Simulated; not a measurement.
# Sn3O4F3PGe, r2SCAN: a self-consistent calculation at fixed positions

Program: an electronic-structure code (development build), plane waves with its own PAW datasets. The cell is a crystal's, with a point defect. It was generated, and needn't be a real material.

## Input

Lengths are in Å, energies in eV and positions fractional. Keys for the starting density, mixing and convergence are left out.

```yaml
crystal:
  lattice:
    - [6.41659, 3.517415, 1.70251]
    - [-6.365648, 3.500797, 1.54554]
    - [0.011079, -7.058499, 1.712304]
  atoms:
    - { symbol: Sn, position: [0.65306, 0.672524, 0.298745] }
    - { symbol: Sn, position: [0.289599, 0.65262, 0.660032] }
    - { symbol: Sn, position: [0.595905, 0.248871, 0.60587] }
    - { symbol: O, position: [0.194263, 0.193217, 0.978754] }
    - { symbol: O, position: [0.964511, 0.179741, 0.15542] }
    - { symbol: O, position: [0.176868, 0.959175, 0.174041] }
    - { symbol: F, position: [0.352895, 0.4909, 0.814601] }
    - { symbol: F, position: [0.842126, 0.400039, 0.47204] }
    - { symbol: F, position: [0.479238, 0.796656, 0.333373] }
    - { symbol: O, position: [0.66689, 0.675435, 0.668685] }
    - { symbol: P, position: [0.98471, 0.990402, 0.996338] }
    - { symbol: Ge, position: [0.24606, 0.125511, 0.661885] }
kpoints:
  mp_grid: { grid: [4, 4, 4], shift: [0.0, 0.0, 0.0] }
magnetization:
  spin_polarized: false
scf:
  occupations: { method: fermi_dirac }
  lower_state_search: "off"
hamiltonian:
  pseudopotentials: { kind: paw }
  xc: r2scan
basis:
  ecutwfc: 500
```

## Result

- Free energy: -27880.6256 eV per cell, -2323.3855 eV per atom (its zero depends on the PAW datasets)
- Energy extrapolated to zero smearing: -27880.5826 eV per cell
- Valence electrons: 106
- k-points at the start of the run: 36
- Spin: not polarised

Electrons near each atom are the smooth valence density's integral over a sphere (radii in Å: Sn 1.40, O 0.95, F 0.96, P 1.39, Ge 1.40). The spheres may overlap, only waves up to 11 Å⁻¹ are summed, and the values aren't ionic charges.

| Atom | Electrons |
|---|---|
| Sn 1 | 12.21 |
| Sn 2 | 11.99 |
| Sn 3 | 12.03 |
| O 4 | 5.74 |
| O 5 | 5.86 |
| O 6 | 5.74 |
| F 7 | 6.78 |
| F 8 | 6.68 |
| F 9 | 6.75 |
| O 10 | 5.80 |
| P 11 | 8.13 |
| Ge 12 | 12.84 |

Long-wave Fourier components of the smooth valence density, as its integral over the cell times exp(-iG·r), in electrons:

| h k l | d, Å | Re | Im |
|---|---|---|---|
| 1 -1 0 | 6.390 | 19.1 | 1.07 |
| 1 0 -1 | 6.177 | -2.99 | -2.34 |
| 0 1 -1 | 6.161 | -2.11 | 4.73 |
| 1 0 0 | 4.539 | -13.9 | -11.2 |
| 0 0 1 | 4.518 | -18.9 | 10.5 |
| 0 1 0 | 4.465 | -2.53 | -2.53 |
| 1 -1 1 | 3.727 | 20.4 | 6.28 |
| 1 -1 -1 | 3.652 | 8.79 | 8.25 |
| 2 -1 -1 | 3.650 | -8.35 | -13.9 |
| 1 -2 1 | 3.640 | -20.1 | 28.5 |
| 1 1 -1 | 3.586 | 22.5 | 0.94 |
| 1 1 -2 | 3.522 | -2.78 | 18.4 |
| 2 -1 0 | 3.229 | 3.41 | -8.48 |
| 2 -2 0 | 3.195 | 6.57 | -2.68 |

This state isn't known to be the ground state.
